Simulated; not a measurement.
# Mn2Li4O4, r2SCAN +U: a self-consistent calculation at fixed positions

Program: an electronic-structure code (development build), plane waves with its own PAW datasets. The cell is a known structure type with other elements put in, at an estimated volume. It was generated, and needn't be a real material.

## Input

Lengths are in Å, energies in eV and positions fractional. Keys for the starting density, mixing and convergence are left out.

```yaml
crystal:
  lattice:
    - [1.882613, 4.193253, -4.539799]
    - [3.765227, 0.0, 0.0]
    - [-1.882613, 1.397751, 4.539799]
  symmetry: { detect: false, time_reversal: true }
  atoms:
    - { symbol: Mn, position: [0.0, 0.5, 0.0], spin: 4.5 }
    - { symbol: Mn, position: [0.5, 0.5, 0.5], spin: 4.5 }
    - { symbol: Li, position: [0.3535, 0.793, 0.9395] }
    - { symbol: Li, position: [0.8535, 0.793, 0.4395] }
    - { symbol: Li, position: [0.1465, 0.207, 0.5605] }
    - { symbol: Li, position: [0.6465, 0.207, 0.0605] }
    - { symbol: O, position: [0.322, 0.356, 0.034] }
    - { symbol: O, position: [0.822, 0.356, 0.534] }
    - { symbol: O, position: [0.178, 0.644, 0.466] }
    - { symbol: O, position: [0.678, 0.644, 0.966] }
kpoints:
  mp_grid: { grid: [4, 5, 5], shift: [0.0, 0.0, 0.0] }
magnetization:
  spin_polarized: true
  magnetic_field: 150.99
scf:
  occupations: { method: fermi_dirac }
  lower_state_search: standard
hamiltonian:
  pseudopotentials: { kind: paw }
  xc: r2scan
  hubbard: { projectors: atomic, sites: [{ species: Mn, l: d, u_eff: 4.29 }] }
basis:
  ecutwfc: 500
```

## Result

- Free energy: -10907.6036 eV per cell, -1090.7604 eV per atom (its zero depends on the PAW datasets)
- Energy extrapolated to zero smearing: -10907.6036 eV per cell
- Valence electrons: 66
- k-points at the start of the run: 51
- Spin: collinear
- Total spin moment of the cell: about 0.0 μB

Electrons near each atom are the smooth valence density's integral over a sphere (radii in Å: Mn 1.40, Li 1.40, O 0.95). The spheres may overlap, only waves up to 11 Å⁻¹ are summed, and the values aren't ionic charges. The spin moments are the program's own, from other spheres that don't overlap.

| Atom | Electrons | Spin moment, μB |
|---|---|---|
| Mn 1 | 15.25 | -2.59 |
| Mn 2 | 15.25 | 2.59 |
| Li 3 | 3.86 | 0.00 |
| Li 4 | 3.86 | 0.00 |
| Li 5 | 3.86 | 0.00 |
| Li 6 | 3.86 | 0.00 |
| O 7 | 5.83 | 0.00 |
| O 8 | 5.83 | 0.00 |
| O 9 | 5.83 | 0.00 |
| O 10 | 5.83 | 0.00 |

Long-wave Fourier components of the smooth valence density, as its integral over the cell times exp(-iG·r), in electrons:

| h k l | d, Å | Re | Im |
|---|---|---|---|
| 1 0 -1 | 4.540 | 11.9 | 0.00 |
| 0 1 0 | 3.478 | -32.2 | 0.00 |
| 1 1 -1 | 3.478 | -32.2 | 0.00 |
| 2 0 0 | 2.672 | 7.16 | 0.00 |
| 1 0 1 | 2.672 | 7.16 | 0.00 |
| 1 -1 -1 | 2.359 | -8.51 | 0.00 |
| 2 1 -2 | 2.359 | -8.51 | 0.00 |
| 2 0 -2 | 2.270 | 7.72 | 0.00 |
| 1 -1 1 | 2.244 | -9.02 | 0.00 |
| 2 1 0 | 2.244 | -9.02 | 0.00 |
| 0 0 2 | 2.054 | 32.0 | 0.00 |
| 3 0 -1 | 2.054 | 32.0 | 0.00 |
| 1 1 1 | 2.012 | -12.9 | 0.00 |
| 2 -1 0 | 2.012 | -12.9 | 0.00 |

This state isn't known to be the ground state.
